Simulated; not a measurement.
# Ag4Si4, revPBE: a self-consistent calculation at fixed positions

Program: an electronic-structure code (development build), plane waves with its own PAW datasets. The cell is a known structure type with other elements put in, at an estimated volume. It was generated, and needn't be a real material.

## Input

Lengths are in Å, energies in eV and positions fractional. Keys for the starting density, mixing and convergence are left out.

```yaml
crystal:
  lattice:
    - [4.86845, 0.0, 0.0]
    - [0.0, 4.86845, 0.0]
    - [0.0, 0.0, 4.86845]
  atoms:
    - { symbol: Ag, position: [0.13688, 0.13688, 0.13688] }
    - { symbol: Ag, position: [0.36312, 0.86312, 0.63688] }
    - { symbol: Ag, position: [0.63688, 0.36312, 0.86312] }
    - { symbol: Ag, position: [0.86312, 0.63688, 0.36312] }
    - { symbol: Si, position: [0.84555, 0.84555, 0.84555] }
    - { symbol: Si, position: [0.65445, 0.15445, 0.34555] }
    - { symbol: Si, position: [0.34555, 0.65445, 0.15445] }
    - { symbol: Si, position: [0.15445, 0.34555, 0.65445] }
kpoints:
  mp_grid: { grid: [4, 4, 4], shift: [0.0, 0.0, 0.0] }
magnetization:
  spin_polarized: false
scf:
  occupations: { method: gaussian, width: 0.0436 }
  lower_state_search: "off"
hamiltonian:
  pseudopotentials: { kind: paw }
  xc: revpbe
basis:
  ecutwfc: 420
```

## Result

- Free energy: -32930.9709 eV per cell, -4116.3714 eV per atom (its zero depends on the PAW datasets)
- Energy extrapolated to zero smearing: -32930.9693 eV per cell
- Valence electrons: 92
- k-points at the start of the run: 11
- Spin: not polarised

Electrons near each atom are the smooth valence density's integral over a sphere (radii in Å: Ag 1.40, Si 1.40). The spheres may overlap, only waves up to 11 Å⁻¹ are summed, and the values aren't ionic charges.

| Atom | Electrons |
|---|---|
| Ag 1 | 18.45 |
| Ag 2 | 18.45 |
| Ag 3 | 18.45 |
| Ag 4 | 18.45 |
| Si 5 | 3.49 |
| Si 6 | 3.49 |
| Si 7 | 3.49 |
| Si 8 | 3.49 |

Long-wave Fourier components of the smooth valence density, as its integral over the cell times exp(-iG·r), in electrons:

| h k l | d, Å | Re | Im |
|---|---|---|---|
| 0 1 1 | 3.442 | 0.00 | -24.4 |
| 0 1 -1 | 3.442 | 0.00 | -24.4 |
| 1 0 1 | 3.442 | 0.00 | -24.4 |
| 1 0 -1 | 3.442 | 0.00 | 24.4 |
| 1 1 0 | 3.442 | 0.00 | -24.4 |
| 1 -1 0 | 3.442 | 0.00 | -24.4 |
| 1 1 1 | 2.811 | 13.9 | 18.9 |
| 1 1 -1 | 2.811 | 13.9 | -18.9 |
| 1 -1 1 | 2.811 | 13.9 | -18.9 |
| 1 -1 -1 | 2.811 | 13.9 | 18.9 |
| 0 0 2 | 2.434 | -6.82 | 0.00 |
| 0 2 0 | 2.434 | -6.82 | 0.00 |
| 2 0 0 | 2.434 | -6.82 | 0.00 |
| 0 1 2 | 2.177 | 0.00 | -23.6 |

This state isn't known to be the ground state.
